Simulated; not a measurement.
# Cd7Pb21, r2SCAN: a self-consistent calculation at fixed positions

Program: an electronic-structure code (development build), plane waves with its own PAW datasets. The cell is a slab in vacuum. It was generated, and needn't be a real material.

## Input

Lengths are in Å, energies in eV and positions fractional. Keys for the starting density, mixing and convergence are left out.

```yaml
crystal:
  lattice:
    - [4.888718, 0.0, 0.0]
    - [-0.242225, 4.76791, 0.0]
    - [0.0, 0.0, 44.249171]
  atoms:
    - { symbol: Cd, position: [0.94563, 0.949803, 0.076496] }
    - { symbol: Cd, position: [0.977631, 0.073664, 0.186419] }
    - { symbol: Cd, position: [0.042686, 0.18833, 0.27745] }
    - { symbol: Cd, position: [0.034842, 0.164547, 0.379539] }
    - { symbol: Cd, position: [0.008219, 0.149389, 0.49019] }
    - { symbol: Cd, position: [0.058464, 0.272503, 0.591547] }
    - { symbol: Cd, position: [0.01445, 0.24188, 0.697645] }
    - { symbol: Pb, position: [0.397495, 0.617268, 0.075369] }
    - { symbol: Pb, position: [0.607056, 0.511505, 0.186452] }
    - { symbol: Pb, position: [0.476185, 0.5788, 0.29383] }
    - { symbol: Pb, position: [0.452703, 0.743818, 0.380531] }
    - { symbol: Pb, position: [0.477622, 0.748587, 0.493675] }
    - { symbol: Pb, position: [0.514548, 0.703241, 0.588292] }
    - { symbol: Pb, position: [0.521991, 0.798688, 0.697601] }
    - { symbol: Pb, position: [0.04951, 0.518398, 0.018438] }
    - { symbol: Pb, position: [0.928867, 0.536515, 0.12941] }
    - { symbol: Pb, position: [0.058593, 0.610326, 0.236725] }
    - { symbol: Pb, position: [0.0561, 0.603797, 0.345879] }
    - { symbol: Pb, position: [0.080047, 0.693893, 0.437431] }
    - { symbol: Pb, position: [0.057068, 0.590505, 0.538913] }
    - { symbol: Pb, position: [0.033906, 0.773534, 0.644413] }
    - { symbol: Pb, position: [0.479672, 0.075787, 0.025854] }
    - { symbol: Pb, position: [0.414223, 0.060484, 0.129667] }
    - { symbol: Pb, position: [0.494492, 0.171081, 0.23575] }
    - { symbol: Pb, position: [0.496479, 0.115525, 0.327357] }
    - { symbol: Pb, position: [0.595023, 0.250492, 0.441755] }
    - { symbol: Pb, position: [0.421866, 0.243782, 0.539218] }
    - { symbol: Pb, position: [0.515115, 0.126367, 0.648797] }
kpoints:
  mp_grid: { grid: [4, 4, 1], shift: [0.0, 0.0, 0.0] }
magnetization:
  spin_polarized: false
scf:
  occupations: { method: fermi_dirac, width: 0.0124 }
  lower_state_search: "off"
hamiltonian:
  pseudopotentials: { kind: paw }
  xc: r2scan
basis:
  ecutwfc: 500
```

## Result

- Free energy: -308202.7341 eV per cell, -11007.2405 eV per atom (its zero depends on the PAW datasets)
- Energy extrapolated to zero smearing: -308202.7314 eV per cell
- Valence electrons: 434
- k-points at the start of the run: 10
- Spin: not polarised

Electrons near each atom are the smooth valence density's integral over a sphere (radii in Å: Cd 1.40, Pb 1.40). The spheres may overlap, only waves up to 11 Å⁻¹ are summed, and the values aren't ionic charges.

| Atom | Electrons |
|---|---|
| Cd 1 | 18.72 |
| Cd 2 | 18.73 |
| Cd 3 | 18.84 |
| Cd 4 | 18.84 |
| Cd 5 | 18.76 |
| Cd 6 | 18.75 |
| Cd 7 | 18.63 |
| Pb 8 | 12.12 |
| Pb 9 | 12.16 |
| Pb 10 | 12.21 |
| Pb 11 | 12.24 |
| Pb 12 | 12.12 |
| Pb 13 | 12.03 |
| Pb 14 | 12.04 |
| Pb 15 | 11.97 |
| Pb 16 | 12.04 |
| Pb 17 | 12.13 |
| Pb 18 | 12.33 |
| Pb 19 | 12.03 |
| Pb 20 | 12.32 |
| Pb 21 | 12.08 |
| Pb 22 | 12.00 |
| Pb 23 | 11.99 |
| Pb 24 | 12.15 |
| Pb 25 | 12.21 |
| Pb 26 | 12.02 |
| Pb 27 | 12.29 |
| Pb 28 | 12.19 |

Long-wave Fourier components of the smooth valence density, as its integral over the cell times exp(-iG·r), in electrons:

| h k l | d, Å | Re | Im |
|---|---|---|---|
| 0 0 1 | 44.249 | -97.1 | -112 |
| 0 0 2 | 22.125 | 10.7 | -87.7 |
| 0 0 3 | 14.750 | 31.1 | -11.0 |
| 0 0 4 | 11.062 | -4.26 | -9.90 |
| 0 0 5 | 8.850 | -20.4 | -28.0 |
| 0 0 6 | 7.375 | 17.1 | -40.1 |
| 0 0 7 | 6.321 | -5.91 | 5.04 |
| 0 0 8 | 5.531 | -8.94 | 7.15 |
| 0 0 9 | 4.917 | -17.7 | -35.3 |
| 1 0 0 | 4.882 | 44.8 | -35.0 |
| 1 0 1 | 4.853 | -14.3 | 9.03 |
| 1 0 -1 | 4.853 | -3.82 | 32.4 |
| 0 1 0 | 4.768 | 17.8 | -35.7 |
| 1 0 2 | 4.768 | 4.89 | -22.7 |

This state isn't known to be the ground state.
